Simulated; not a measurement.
# Cs2Co2Cl6, a composed functional: a self-consistent calculation at fixed positions

Program: an electronic-structure code (development build), plane waves with its own PAW datasets. The cell matches entry 1539115 of the Crystallography Open Database, at 1.028 times its volume per atom.

## Input

Lengths are in Å, energies in eV and positions fractional. Keys for the starting density, mixing and convergence are left out.

```yaml
crystal:
  lattice:
    - [7.267458, 0.0, 0.0]
    - [-3.633729, 6.293805, 0.0]
    - [0.0, 0.0, 6.086404]
  atoms:
    - { symbol: Cs, position: [0.3333, 0.6667, 0.75] }
    - { symbol: Cs, position: [0.6666, 0.3333, 0.25] }
    - { symbol: Co, position: [0.0, 0.0, 0.0] }
    - { symbol: Co, position: [0.0, 0.0, 0.5] }
    - { symbol: Cl, position: [0.1545, 0.8455, 0.25] }
    - { symbol: Cl, position: [0.309, 0.1545, 0.75] }
    - { symbol: Cl, position: [0.1545, 0.309, 0.25] }
    - { symbol: Cl, position: [0.8455, 0.1545, 0.75] }
    - { symbol: Cl, position: [0.691, 0.8455, 0.25] }
    - { symbol: Cl, position: [0.8455, 0.691, 0.75] }
kpoints:
  mp_grid: { grid: [3, 3, 3], shift: [0.0, 0.0, 0.0] }
magnetization:
  spin_polarized: false
scf:
  occupations: { method: fermi_dirac }
  lower_state_search: "off"
hamiltonian:
  pseudopotentials: { kind: paw }
  xc: { exchange: r2scan, correlation: pbesol }
basis:
  ecutwfc: 500
```

## Result

- Free energy: -28196.2780 eV per cell, -2819.6278 eV per atom (its zero depends on the PAW datasets)
- Energy extrapolated to zero smearing: -28196.1040 eV per cell
- Valence electrons: 94
- k-points at the start of the run: 8
- Spin: not polarised

Electrons near each atom are the smooth valence density's integral over a sphere (radii in Å: Cs 1.40, Co 1.39, Cl 1.28). The spheres may overlap, only waves up to 11 Å⁻¹ are summed, and the values aren't ionic charges.

| Atom | Electrons |
|---|---|
| Cs 1 | 6.67 |
| Cs 2 | 6.67 |
| Co 3 | 16.20 |
| Co 4 | 16.20 |
| Cl 5 | 6.24 |
| Cl 6 | 6.24 |
| Cl 7 | 6.25 |
| Cl 8 | 6.24 |
| Cl 9 | 6.24 |
| Cl 10 | 6.25 |

Long-wave Fourier components of the smooth valence density, as its integral over the cell times exp(-iG·r), in electrons:

| h k l | d, Å | Re | Im |
|---|---|---|---|
| 0 1 0 | 6.294 | 33.7 | 0.00 |
| 1 0 0 | 6.294 | 33.7 | 0.00 |
| 1 -1 0 | 6.294 | 33.7 | 0.00 |
| 0 1 1 | 4.375 | -1.53 | 0.00 |
| 0 1 -1 | 4.375 | 1.53 | 0.00 |
| 1 0 1 | 4.375 | 1.53 | 0.00 |
| 1 0 -1 | 4.375 | -1.53 | 0.00 |
| 1 -1 1 | 4.375 | -1.53 | 0.00 |
| 1 -1 -1 | 4.375 | 1.53 | 0.00 |
| 1 1 0 | 3.634 | 26.8 | 0.00 |
| 1 -2 0 | 3.634 | 26.8 | 0.00 |
| 2 -1 0 | 3.634 | 26.8 | 0.01 |
| 0 2 0 | 3.147 | 11.3 | 0.00 |
| 2 0 0 | 3.147 | 11.3 | 0.00 |

This state isn't known to be the ground state.
